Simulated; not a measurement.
# Tb2Rh2, PBE: a self-consistent calculation at fixed positions

Program: an electronic-structure code (development build), plane waves with its own PAW datasets. The cell is strained, with displaced atoms. It was generated, and needn't be a real material.

## Input

Lengths are in Å, energies in eV and positions fractional. Keys for the starting density, mixing and convergence are left out.

```yaml
crystal:
  lattice:
    - [3.435554, 0.003299, -3.43588]
    - [-0.003518, 3.419314, -0.006817]
    - [3.429454, -0.010335, 3.429781]
  atoms:
    - { symbol: Tb, position: [0.02709, 0.551469, 0.529452] }
    - { symbol: Tb, position: [0.466735, 0.54928, 0.990432] }
    - { symbol: Rh, position: [0.012901, 0.980745, 0.99004] }
    - { symbol: Rh, position: [0.508927, 0.987142, 0.456606] }
kpoints:
  mp_grid: { grid: [4, 5, 4], shift: [0.5, 0.5, 0.0] }
magnetization:
  spin_polarized: false
scf:
  occupations: { method: fermi_dirac }
  lower_state_search: "off"
hamiltonian:
  pseudopotentials: { kind: paw }
  xc: pbe
basis:
  ecutwfc: 420
```

## Result

- Free energy: -32685.3515 eV per cell, -8171.3379 eV per atom (its zero depends on the PAW datasets)
- Energy extrapolated to zero smearing: -32684.5875 eV per cell
- Valence electrons: 72
- k-points at the start of the run: 40
- Spin: not polarised

Electrons near each atom are the smooth valence density's integral over a sphere (radii in Å: Tb 1.40, Rh 1.40). The spheres may overlap, only waves up to 11 Å⁻¹ are summed, and the values aren't ionic charges.

| Atom | Electrons |
|---|---|
| Tb 1 | 17.06 |
| Tb 2 | 17.09 |
| Rh 3 | 16.28 |
| Rh 4 | 16.23 |

Long-wave Fourier components of the smooth valence density, as its integral over the cell times exp(-iG·r), in electrons:

| h k l | d, Å | Re | Im |
|---|---|---|---|
| 1 0 0 | 4.859 | 0.08 | -6.16 |
| 0 0 1 | 4.850 | 0.73 | 0.82 |
| 1 0 -1 | 3.433 | -2.43 | -7.69 |
| 1 0 1 | 3.433 | -0.81 | 3.41 |
| 0 1 0 | 3.419 | -0.66 | 10.4 |
| 0 1 -1 | 2.800 | 0.81 | 4.96 |
| 1 1 0 | 2.798 | 1.27 | 4.25 |
| 1 -1 0 | 2.795 | -1.45 | 3.11 |
| 0 1 1 | 2.789 | -0.60 | -4.26 |
| 2 0 0 | 2.429 | 35.1 | -1.69 |
| 1 1 -1 | 2.427 | 35.8 | -6.79 |
| 0 0 2 | 2.425 | 34.5 | 3.27 |
| 1 -1 1 | 2.425 | 34.8 | 4.91 |
| 1 1 1 | 2.420 | 33.9 | -2.97 |

This state isn't known to be the ground state.
